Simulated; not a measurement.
# Ga4Pt12, revPBE: a self-consistent calculation at fixed positions

Program: an electronic-structure code (development build), plane waves with its own PAW datasets. The cell is disordered. It was generated, and needn't be a real material.

## Input

Lengths are in Å, energies in eV and positions fractional. Keys for the starting density, mixing and convergence are left out.

```yaml
crystal:
  lattice:
    - [6.467964, 0.227142, 0.52185]
    - [-0.579345, 6.336228, 0.781217]
    - [-1.036248, -0.013319, 6.05732]
  atoms:
    - { symbol: Ga, position: [0.755079, 0.407832, 0.968497] }
    - { symbol: Ga, position: [0.153681, 0.298057, 0.949984] }
    - { symbol: Ga, position: [0.384798, 0.943762, 0.41977] }
    - { symbol: Ga, position: [0.649914, 0.100584, 0.200109] }
    - { symbol: Pt, position: [0.924796, 0.388759, 0.609748] }
    - { symbol: Pt, position: [0.984003, 0.77697, 0.836784] }
    - { symbol: Pt, position: [0.394, 0.085093, 0.782273] }
    - { symbol: Pt, position: [0.740648, 0.035282, 0.608143] }
    - { symbol: Pt, position: [0.364529, 0.655272, 0.163088] }
    - { symbol: Pt, position: [0.984936, 0.587548, 0.22723] }
    - { symbol: Pt, position: [0.998345, 0.952912, 0.324293] }
    - { symbol: Pt, position: [0.193485, 0.277491, 0.358929] }
    - { symbol: Pt, position: [0.258961, 0.593762, 0.577569] }
    - { symbol: Pt, position: [0.562189, 0.724008, 0.819729] }
    - { symbol: Pt, position: [0.688727, 0.721812, 0.406451] }
    - { symbol: Pt, position: [0.545263, 0.361613, 0.491226] }
kpoints:
  mp_grid: { grid: [3, 3, 3], shift: [0.0, 0.5, 0.0] }
magnetization:
  spin_polarized: false
scf:
  occupations: { method: fermi_dirac }
  lower_state_search: "off"
hamiltonian:
  pseudopotentials: { kind: paw }
  xc: revpbe
basis:
  ecutwfc: 420
```

## Result

- Free energy: -165536.4022 eV per cell, -10346.0251 eV per atom (its zero depends on the PAW datasets)
- Energy extrapolated to zero smearing: -165536.2088 eV per cell
- Valence electrons: 268
- k-points at the start of the run: 14
- Spin: not polarised

Electrons near each atom are the smooth valence density's integral over a sphere (radii in Å: Ga 1.40, Pt 1.40). The spheres may overlap, only waves up to 11 Å⁻¹ are summed, and the values aren't ionic charges.

| Atom | Electrons |
|---|---|
| Ga 1 | 12.33 |
| Ga 2 | 12.17 |
| Ga 3 | 12.81 |
| Ga 4 | 12.35 |
| Pt 5 | 17.44 |
| Pt 6 | 16.94 |
| Pt 7 | 17.11 |
| Pt 8 | 17.59 |
| Pt 9 | 17.22 |
| Pt 10 | 17.56 |
| Pt 11 | 17.38 |
| Pt 12 | 17.60 |
| Pt 13 | 17.37 |
| Pt 14 | 17.31 |
| Pt 15 | 17.59 |
| Pt 16 | 17.55 |

Long-wave Fourier components of the smooth valence density, as its integral over the cell times exp(-iG·r), in electrons:

| h k l | d, Å | Re | Im |
|---|---|---|---|
| 1 0 0 | 6.463 | -2.15 | 2.86 |
| 0 1 0 | 6.350 | -12.0 | 11.9 |
| 0 0 1 | 6.069 | -39.7 | -5.22 |
| 0 1 1 | 4.703 | -2.48 | 9.88 |
| 1 0 -1 | 4.621 | 17.1 | 7.51 |
| 1 -1 0 | 4.609 | -8.09 | 11.6 |
| 1 1 0 | 4.454 | -19.8 | 5.92 |
| 1 0 1 | 4.251 | -0.65 | -12.9 |
| 0 1 -1 | 4.128 | -10.3 | 3.94 |
| 1 -1 -1 | 3.977 | -7.93 | -1.49 |
| 1 1 1 | 3.650 | 5.18 | -18.1 |
| 1 1 -1 | 3.535 | -8.91 | -3.24 |
| 1 -1 1 | 3.426 | -0.15 | -16.6 |
| 2 0 0 | 3.232 | 5.73 | -0.95 |

This state isn't known to be the ground state.
